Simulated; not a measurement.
# EuGeS4Li2, PBE: a self-consistent calculation at fixed positions

Program: an electronic-structure code (development build), plane waves with its own PAW datasets. The cell is strained, with displaced atoms. It was generated, and needn't be a real material.

## Input

Lengths are in Å, energies in eV and positions fractional. Keys for the starting density, mixing and convergence are left out.

```yaml
crystal:
  lattice:
    - [-3.252103, 3.274368, 3.920375]
    - [3.189911, -3.263259, 3.858039]
    - [3.293346, 3.304502, -3.910927]
  atoms:
    - { symbol: Eu, position: [0.034465, 0.000524, 0.023344] }
    - { symbol: Ge, position: [0.461147, 0.440537, 0.95553] }
    - { symbol: S, position: [0.508788, 0.459975, 0.615335] }
    - { symbol: S, position: [0.559534, 0.130403, 0.98726] }
    - { symbol: S, position: [0.791268, 0.804492, 0.328603] }
    - { symbol: S, position: [0.182165, 0.570527, 0.979848] }
    - { symbol: Li, position: [0.816515, 0.300743, 0.536295] }
    - { symbol: Li, position: [0.231085, 0.745191, 0.434815] }
kpoints:
  mp_grid: { grid: [4, 4, 4], shift: [0.0, 0.0, 0.5] }
magnetization:
  spin_polarized: false
scf:
  occupations: { method: fermi_dirac }
  lower_state_search: "off"
hamiltonian:
  pseudopotentials: { kind: paw }
  xc: pbe
basis:
  ecutwfc: 420
```

## Result

- Free energy: -17079.9473 eV per cell, -2134.9934 eV per atom (its zero depends on the PAW datasets)
- Energy extrapolated to zero smearing: -17079.4788 eV per cell
- Valence electrons: 61
- k-points at the start of the run: 32
- Spin: not polarised

Electrons near each atom are the smooth valence density's integral over a sphere (radii in Å: Eu 1.40, Ge 1.40, S 1.32, Li 1.40). The spheres may overlap, only waves up to 11 Å⁻¹ are summed, and the values aren't ionic charges.

| Atom | Electrons |
|---|---|
| Eu 1 | 14.71 |
| Ge 2 | 13.92 |
| S 3 | 5.39 |
| S 4 | 5.47 |
| S 5 | 5.46 |
| S 6 | 5.68 |
| Li 7 | 2.93 |
| Li 8 | 2.66 |

Long-wave Fourier components of the smooth valence density, as its integral over the cell times exp(-iG·r), in electrons:

| h k l | d, Å | Re | Im |
|---|---|---|---|
| 1 0 0 | 5.030 | -3.07 | -3.63 |
| 1 0 -1 | 5.020 | -1.93 | -1.17 |
| 0 1 -1 | 5.015 | -2.25 | 2.98 |
| 0 1 0 | 4.940 | -2.42 | -2.41 |
| 0 0 1 | 4.647 | 22.8 | 0.86 |
| 1 -1 0 | 4.588 | 20.6 | -4.26 |
| 1 1 -1 | 3.889 | 14.7 | 4.77 |
| 1 -1 1 | 3.289 | 15.1 | -2.02 |
| 1 -1 -1 | 3.241 | 13.9 | -2.47 |
| 1 1 -2 | 2.996 | 24.9 | 8.51 |
| 2 0 -1 | 2.987 | 19.5 | -10.0 |
| 1 1 0 | 2.969 | 19.8 | 9.60 |
| 0 2 -1 | 2.947 | 21.1 | -5.51 |
| 0 1 -2 | 2.761 | 2.31 | -0.80 |

This state isn't known to be the ground state.
